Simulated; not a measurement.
# Mn2Fe2F12, r2SCAN: a self-consistent calculation at fixed positions

Program: an electronic-structure code (development build), plane waves with its own PAW datasets. The cell is a known structure type with other elements put in, at an estimated volume. It was generated, and needn't be a real material.

## Input

Lengths are in Å, energies in eV and positions fractional. Keys for the starting density, mixing and convergence are left out.

```yaml
crystal:
  lattice:
    - [6.24980764, 0.0, 0.0]
    - [0.0, 4.96277344, 0.0]
    - [-2.71366962, 0.0, 6.02721379]
  atoms:
    - { symbol: Mn, position: [0.75, 0.031, 0.25] }
    - { symbol: Mn, position: [0.25, 0.969, 0.75] }
    - { symbol: Fe, position: [0.75, 0.48265, 0.75] }
    - { symbol: Fe, position: [0.25, 0.51735, 0.25] }
    - { symbol: F, position: [0.6795, 0.205, 0.9173] }
    - { symbol: F, position: [0.8205, 0.205, 0.5827] }
    - { symbol: F, position: [0.3205, 0.795, 0.0827] }
    - { symbol: F, position: [0.1795, 0.795, 0.4173] }
    - { symbol: F, position: [0.9184, 0.6849, 0.0332] }
    - { symbol: F, position: [0.5816, 0.6849, 0.4668] }
    - { symbol: F, position: [0.0816, 0.3151, 0.9668] }
    - { symbol: F, position: [0.4184, 0.3151, 0.5332] }
    - { symbol: F, position: [0.5101, 0.6842, 0.8082] }
    - { symbol: F, position: [0.9899, 0.6842, 0.6918] }
    - { symbol: F, position: [0.4899, 0.3158, 0.1918] }
    - { symbol: F, position: [0.0101, 0.3158, 0.3082] }
kpoints:
  mp_grid: { grid: [3, 4, 3], shift: [0.5, 0.0, 0.5] }
magnetization:
  spin_polarized: false
scf:
  occupations: { method: gaussian, width: 0.0755 }
  lower_state_search: "off"
hamiltonian:
  pseudopotentials: { kind: paw }
  xc: r2scan
basis:
  ecutwfc: 500
```

## Result

- Free energy: -26482.7047 eV per cell, -1655.1690 eV per atom (its zero depends on the PAW datasets)
- Energy extrapolated to zero smearing: -26482.6757 eV per cell
- Valence electrons: 146
- k-points at the start of the run: 15
- Spin: not polarised

Electrons near each atom are the smooth valence density's integral over a sphere (radii in Å: Mn 1.40, Fe 1.40, F 0.96). The spheres may overlap, only waves up to 11 Å⁻¹ are summed, and the values aren't ionic charges.

| Atom | Electrons |
|---|---|
| Mn 1 | 13.64 |
| Mn 2 | 13.64 |
| Fe 3 | 16.01 |
| Fe 4 | 16.01 |
| F 5 | 6.68 |
| F 6 | 6.68 |
| F 7 | 6.68 |
| F 8 | 6.68 |
| F 9 | 6.67 |
| F 10 | 6.67 |
| F 11 | 6.67 |
| F 12 | 6.67 |
| F 13 | 6.69 |
| F 14 | 6.69 |
| F 15 | 6.69 |
| F 16 | 6.69 |

Long-wave Fourier components of the smooth valence density, as its integral over the cell times exp(-iG·r), in electrons:

| h k l | d, Å | Re | Im |
|---|---|---|---|
| 1 0 -1 | 5.391 | 16.0 | 0.00 |
| 0 1 0 | 4.963 | -15.9 | 0.00 |
| 0 1 1 | 3.831 | -6.50 | 0.00 |
| 0 1 -1 | 3.831 | 6.50 | 0.00 |
| 1 1 0 | 3.743 | 15.8 | 0.00 |
| 1 -1 0 | 3.743 | -15.8 | 0.00 |
| 1 1 -1 | 3.651 | -49.6 | 0.00 |
| 1 -1 -1 | 3.651 | -49.6 | 0.00 |
| 1 0 1 | 3.487 | -8.65 | 0.00 |
| 0 0 2 | 3.014 | -27.8 | 0.00 |
| 1 1 1 | 2.853 | 31.4 | 0.00 |
| 1 -1 1 | 2.853 | 31.4 | 0.00 |
| 2 0 0 | 2.849 | -22.6 | 0.00 |
| 1 1 -2 | 2.735 | -16.6 | 0.00 |

This state isn't known to be the ground state.
